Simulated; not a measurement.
# GaCs2F6, revPBE: a self-consistent calculation at fixed positions

Program: an electronic-structure code (development build), plane waves with its own PAW datasets. The cell is a known structure type with other elements put in, then strained and with its atoms displaced. It was generated, and needn't be a real material.

## Input

Lengths are in Å, energies in eV and positions fractional. Keys for the starting density, mixing and convergence are left out.

```yaml
crystal:
  lattice:
    - [0.091842, 4.503867, 4.454748]
    - [4.594562, 0.048835, 4.497755]
    - [4.64807, 4.600382, -0.004673]
  atoms:
    - { symbol: Ga, position: [0.997541, 0.997582, 0.003163] }
    - { symbol: Cs, position: [0.249887, 0.259245, 0.23776] }
    - { symbol: Cs, position: [0.749729, 0.752422, 0.759251] }
    - { symbol: F, position: [0.795343, 0.210382, 0.197245] }
    - { symbol: F, position: [0.212033, 0.776325, 0.208583] }
    - { symbol: F, position: [0.214322, 0.786975, 0.789066] }
    - { symbol: F, position: [0.782474, 0.206435, 0.802212] }
    - { symbol: F, position: [0.220877, 0.203186, 0.781289] }
    - { symbol: F, position: [0.799569, 0.778479, 0.211874] }
kpoints:
  mp_grid: { grid: [4, 4, 4], shift: [0.5, 0.5, 0.0] }
magnetization:
  spin_polarized: false
scf:
  occupations: { method: fermi_dirac }
  lower_state_search: "off"
hamiltonian:
  pseudopotentials: { kind: paw }
  xc: revpbe
basis:
  ecutwfc: 420
```

## Result

- Free energy: -20006.7993 eV per cell, -2222.9777 eV per atom (its zero depends on the PAW datasets)
- Energy extrapolated to zero smearing: -20006.6413 eV per cell
- Valence electrons: 73
- k-points at the start of the run: 32
- Spin: not polarised

Electrons near each atom are the smooth valence density's integral over a sphere (radii in Å: Ga 1.40, Cs 1.40, F 0.96). The spheres may overlap, only waves up to 11 Å⁻¹ are summed, and the values aren't ionic charges.

| Atom | Electrons |
|---|---|
| Ga 1 | 13.35 |
| Cs 2 | 6.70 |
| Cs 3 | 6.70 |
| F 4 | 6.68 |
| F 5 | 6.66 |
| F 6 | 6.64 |
| F 7 | 6.67 |
| F 8 | 6.65 |
| F 9 | 6.67 |

Long-wave Fourier components of the smooth valence density, as its integral over the cell times exp(-iG·r), in electrons:

| h k l | d, Å | Re | Im |
|---|---|---|---|
| 0 0 1 | 5.285 | 22.1 | -0.12 |
| 1 1 1 | 5.277 | 21.2 | 0.40 |
| 0 1 0 | 5.205 | 19.7 | 0.53 |
| 1 0 0 | 5.138 | 20.2 | -0.08 |
| 0 1 1 | 4.574 | 14.3 | 0.94 |
| 1 0 1 | 4.526 | 14.3 | -0.36 |
| 1 1 0 | 4.478 | 14.1 | 1.40 |
| 1 1 2 | 3.270 | 8.59 | -0.45 |
| 1 2 1 | 3.214 | 7.56 | -0.16 |
| 0 1 -1 | 3.201 | 7.32 | -1.62 |
| 1 0 -1 | 3.186 | 7.49 | 2.44 |
| 1 -1 0 | 3.167 | 6.94 | -0.35 |
| 2 1 1 | 3.166 | 7.53 | -0.08 |
| 1 2 2 | 2.778 | 8.24 | -0.01 |

This state isn't known to be the ground state.
